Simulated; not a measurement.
# CeBi2O4I, LDA: a self-consistent calculation at fixed positions

Program: an electronic-structure code (development build), plane waves with its own PAW datasets. The cell is a known structure type with other elements put in, then strained and with its atoms displaced. It was generated, and needn't be a real material.

## Input

Lengths are in Å, energies in eV and positions fractional. Keys for the starting density, mixing and convergence are left out.

```yaml
crystal:
  lattice:
    - [4.099271, -0.003255, 0.002875]
    - [-0.003255, 4.094163, 0.003608]
    - [0.006938, 0.008706, 9.895854]
  atoms:
    - { symbol: Ce, position: [0.0418, 0.002352, 0.995347] }
    - { symbol: Bi, position: [0.533951, 0.521294, 0.752043] }
    - { symbol: Bi, position: [0.527267, 0.502408, 0.27367] }
    - { symbol: O, position: [0.473774, 0.984299, 0.848624] }
    - { symbol: O, position: [0.020085, 0.543881, 0.839906] }
    - { symbol: O, position: [0.562073, 0.974921, 0.164395] }
    - { symbol: O, position: [0.03225, 0.512025, 0.145528] }
    - { symbol: I, position: [0.975154, 0.99687, 0.512785] }
kpoints:
  mp_grid: { grid: [5, 5, 2], shift: [0.5, 0.5, 0.0] }
magnetization:
  spin_polarized: false
scf:
  occupations: { method: methfessel_paxton, width: 0.2525 }
  lower_state_search: "off"
hamiltonian:
  pseudopotentials: { kind: paw }
  xc: lda
basis:
  ecutwfc: 420
```

## Result

- Free energy: -40149.7731 eV per cell, -5018.7216 eV per atom (its zero depends on the PAW datasets)
- Energy extrapolated to zero smearing: -40149.7729 eV per cell
- Valence electrons: 83
- k-points at the start of the run: 26
- Spin: not polarised

Electrons near each atom are the smooth valence density's integral over a sphere (radii in Å: Ce 1.40, Bi 1.40, O 0.95, I 1.40). The spheres may overlap, only waves up to 11 Å⁻¹ are summed, and the values aren't ionic charges.

| Atom | Electrons |
|---|---|
| Ce 1 | 9.24 |
| Bi 2 | 12.77 |
| Bi 3 | 12.58 |
| O 4 | 5.65 |
| O 5 | 5.64 |
| O 6 | 5.56 |
| O 7 | 5.54 |
| I 8 | 15.08 |

Long-wave Fourier components of the smooth valence density, as its integral over the cell times exp(-iG·r), in electrons:

| h k l | d, Å | Re | Im |
|---|---|---|---|
| 0 0 1 | 9.896 | 5.98 | 1.79 |
| 0 0 2 | 4.948 | -8.60 | 1.80 |
| 1 0 0 | 4.099 | -0.43 | 3.46 |
| 0 1 0 | 4.094 | -0.53 | 4.78 |
| 1 0 1 | 3.789 | -2.39 | -2.85 |
| 0 1 1 | 3.785 | -6.24 | 2.12 |
| 1 0 -1 | 3.785 | -5.52 | -5.57 |
| 0 1 -1 | 3.781 | -2.77 | 0.59 |
| 0 0 3 | 3.299 | -20.4 | 2.11 |
| 1 0 2 | 3.159 | 33.1 | -7.58 |
| 0 1 2 | 3.157 | 30.2 | -5.39 |
| 1 0 -2 | 3.155 | 29.5 | 1.90 |
| 0 1 -2 | 3.152 | 31.4 | 1.07 |
| 1 -1 0 | 2.899 | 12.0 | 0.36 |

This state isn't known to be the ground state.
